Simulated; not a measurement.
# Na6Rh4Mg, PBEsol +U: a self-consistent calculation at fixed positions

Program: an electronic-structure code (development build), plane waves with its own PAW datasets. The cell is a known structure type with other elements put in, at an estimated volume. It was generated, and needn't be a real material.

## Input

Lengths are in Å, energies in eV and positions fractional. Keys for the starting density, mixing and convergence are left out.

```yaml
crystal:
  lattice:
    - [3.701261, 6.41077, 0.0]
    - [-3.701261, 6.41077, 0.0]
    - [0.0, 0.0, 3.706]
  atoms:
    - { symbol: Na, position: [0.1925, 0.615, 0.5] }
    - { symbol: Na, position: [0.615, 0.1925, 0.5] }
    - { symbol: Na, position: [0.1925, 0.1925, 0.5] }
    - { symbol: Na, position: [0.5344, 0.9312, 0.0] }
    - { symbol: Na, position: [0.9312, 0.5344, 0.0] }
    - { symbol: Na, position: [0.5344, 0.5344, 0.0] }
    - { symbol: Rh, position: [0.3333, 0.3334, 0.0] }
    - { symbol: Mg, position: [0.0, 0.0, 0.0] }
    - { symbol: Rh, position: [0.814, 0.372, 0.5] }
    - { symbol: Rh, position: [0.372, 0.814, 0.5] }
    - { symbol: Rh, position: [0.814, 0.814, 0.5] }
kpoints:
  mp_grid: { grid: [3, 3, 5], shift: [0.0, 0.0, 0.0] }
magnetization:
  spin_polarized: false
scf:
  occupations: { method: cold, width: 0.042 }
  lower_state_search: "off"
hamiltonian:
  pseudopotentials: { kind: paw }
  xc: pbesol
  hubbard:
    projectors: all-electron-ortho-atomic
    sites: [{ species: Rh, l: d, u_eff: 2.76 }]
basis:
  ecutwfc: 420
```

## Result

- Free energy: -36107.0021 eV per cell, -3282.4547 eV per atom (its zero depends on the PAW datasets)
- Energy extrapolated to zero smearing: -36107.0024 eV per cell
- Valence electrons: 132
- k-points at the start of the run: 12
- Spin: not polarised

Electrons near each atom are the smooth valence density's integral over a sphere (radii in Å: Na 1.40, Rh 1.40, Mg 1.40). The spheres may overlap, only waves up to 11 Å⁻¹ are summed, and the values aren't ionic charges.

| Atom | Electrons |
|---|---|
| Na 1 | 8.87 |
| Na 2 | 8.87 |
| Na 3 | 8.87 |
| Na 4 | 8.82 |
| Na 5 | 8.82 |
| Na 6 | 8.82 |
| Rh 7 | 16.38 |
| Mg 8 | 8.82 |
| Rh 9 | 16.27 |
| Rh 10 | 16.27 |
| Rh 11 | 16.27 |

Eigenvalues of the Hubbard occupation matrices (for one spin):

- Rh 7 4d: 0.92 0.94 0.94 0.95 0.95
- Rh 9 4d: 0.87 0.91 0.93 0.93 0.95
- Rh 10 4d: 0.87 0.91 0.93 0.93 0.95
- Rh 11 4d: 0.87 0.91 0.93 0.93 0.95

Long-wave Fourier components of the smooth valence density, as its integral over the cell times exp(-iG·r), in electrons:

| h k l | d, Å | Re | Im |
|---|---|---|---|
| 0 1 0 | 6.411 | -6.30 | 0.92 |
| 1 0 0 | 6.411 | -6.29 | 0.92 |
| 1 1 0 | 6.411 | -6.29 | -0.92 |
| 0 0 1 | 3.706 | -17.4 | 0.00 |
| 1 2 0 | 3.701 | -0.44 | -0.01 |
| 1 -1 0 | 3.701 | -0.44 | 0.01 |
| 2 1 0 | 3.701 | -0.44 | 0.00 |
| 0 1 1 | 3.208 | -6.34 | -8.66 |
| 0 1 -1 | 3.208 | -6.34 | -8.66 |
| 1 0 1 | 3.208 | -6.33 | -8.67 |
| 1 0 -1 | 3.208 | -6.33 | -8.67 |
| 1 1 1 | 3.208 | -6.33 | 8.67 |
| 1 1 -1 | 3.208 | -6.33 | 8.67 |
| 0 2 0 | 3.205 | -7.27 | 21.6 |

This state isn't known to be the ground state.
